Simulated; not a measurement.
# AgHS2F10As2Be2, PBE: a self-consistent calculation at fixed positions

Program: an electronic-structure code (development build), plane waves with its own PAW datasets. The cell is a stack of two films. It was generated, and needn't be a real material.

## Input

Lengths are in Å, energies in eV and positions fractional. Keys for the starting density, mixing and convergence are left out.

```yaml
crystal:
  lattice:
    - [3.870188, -0.020542, 0.021447]
    - [-0.038266, 7.089342, 0.012106]
    - [0.055077, 0.016689, 9.665032]
  atoms:
    - { symbol: Ag, position: [0.951175, 0.633262, 0.127663] }
    - { symbol: H, position: [0.96718, 0.131324, 0.130759] }
    - { symbol: S, position: [0.484042, 0.890116, 0.140384] }
    - { symbol: S, position: [0.46917, 0.323586, 0.128709] }
    - { symbol: F, position: [0.985249, 0.591714, 0.692224] }
    - { symbol: F, position: [0.024163, 0.217849, 0.513146] }
    - { symbol: F, position: [0.017881, 0.475596, 0.925301] }
    - { symbol: F, position: [0.993374, 0.879035, 0.415853] }
    - { symbol: F, position: [0.617247, 0.951704, 0.560152] }
    - { symbol: F, position: [0.709458, 0.389791, 0.782142] }
    - { symbol: F, position: [0.597806, 0.073523, 0.346659] }
    - { symbol: F, position: [0.591005, 0.705875, 0.865707] }
    - { symbol: F, position: [0.476121, 0.519725, 0.434999] }
    - { symbol: F, position: [0.096438, 0.025366, 0.79203] }
    - { symbol: As, position: [0.005849, 0.501112, 0.457117] }
    - { symbol: As, position: [0.591334, 0.046051, 0.831749] }
    - { symbol: Be, position: [0.789943, 0.518981, 0.829436] }
    - { symbol: Be, position: [0.82441, 0.030206, 0.468328] }
kpoints:
  mp_grid: { grid: [5, 3, 2], shift: [0.0, 0.0, 0.5] }
magnetization:
  spin_polarized: false
scf:
  occupations: { method: fermi_dirac }
  lower_state_search: "off"
hamiltonian:
  pseudopotentials: { kind: paw }
  xc: pbe
basis:
  ecutwfc: 420
```

## Result

- Free energy: -27381.2980 eV per cell, -1521.1832 eV per atom (its zero depends on the PAW datasets)
- Energy extrapolated to zero smearing: -27381.2119 eV per cell
- Valence electrons: 136
- k-points at the start of the run: 15
- Spin: not polarised

Electrons near each atom are the smooth valence density's integral over a sphere (radii in Å: Ag 1.40, H 0.66, S 1.32, F 0.96, As 1.40, Be 1.31). The spheres may overlap, only waves up to 11 Å⁻¹ are summed, and the values aren't ionic charges.

| Atom | Electrons |
|---|---|
| Ag 1 | 17.82 |
| H 2 | 0.39 |
| S 3 | 4.87 |
| S 4 | 4.84 |
| F 5 | 6.67 |
| F 6 | 6.70 |
| F 7 | 6.85 |
| F 8 | 6.80 |
| F 9 | 6.81 |
| F 10 | 6.99 |
| F 11 | 6.71 |
| F 12 | 6.69 |
| F 13 | 6.74 |
| F 14 | 6.70 |
| As 15 | 13.72 |
| As 16 | 13.45 |
| Be 17 | 10.61 |
| Be 18 | 8.76 |

Long-wave Fourier components of the smooth valence density, as its integral over the cell times exp(-iG·r), in electrons:

| h k l | d, Å | Re | Im |
|---|---|---|---|
| 0 0 1 | 9.665 | -4.96 | 7.07 |
| 0 1 0 | 7.089 | -10.6 | 8.88 |
| 0 1 1 | 5.726 | 4.79 | 16.4 |
| 0 1 -1 | 5.707 | -11.5 | -0.37 |
| 0 0 2 | 4.832 | 6.03 | 16.8 |
| 0 1 2 | 3.999 | -2.69 | 10.4 |
| 0 1 -2 | 3.986 | -22.6 | -9.16 |
| 1 0 0 | 3.870 | 16.8 | 22.4 |
| 1 0 1 | 3.607 | -14.7 | -3.36 |
| 1 0 -1 | 3.579 | -0.43 | 8.96 |
| 0 2 0 | 3.545 | 36.7 | -16.9 |
| 1 -1 0 | 3.412 | -26.4 | -6.47 |
| 1 1 0 | 3.381 | -31.4 | 11.3 |
| 0 2 1 | 3.332 | -12.9 | 2.04 |

This state isn't known to be the ground state.
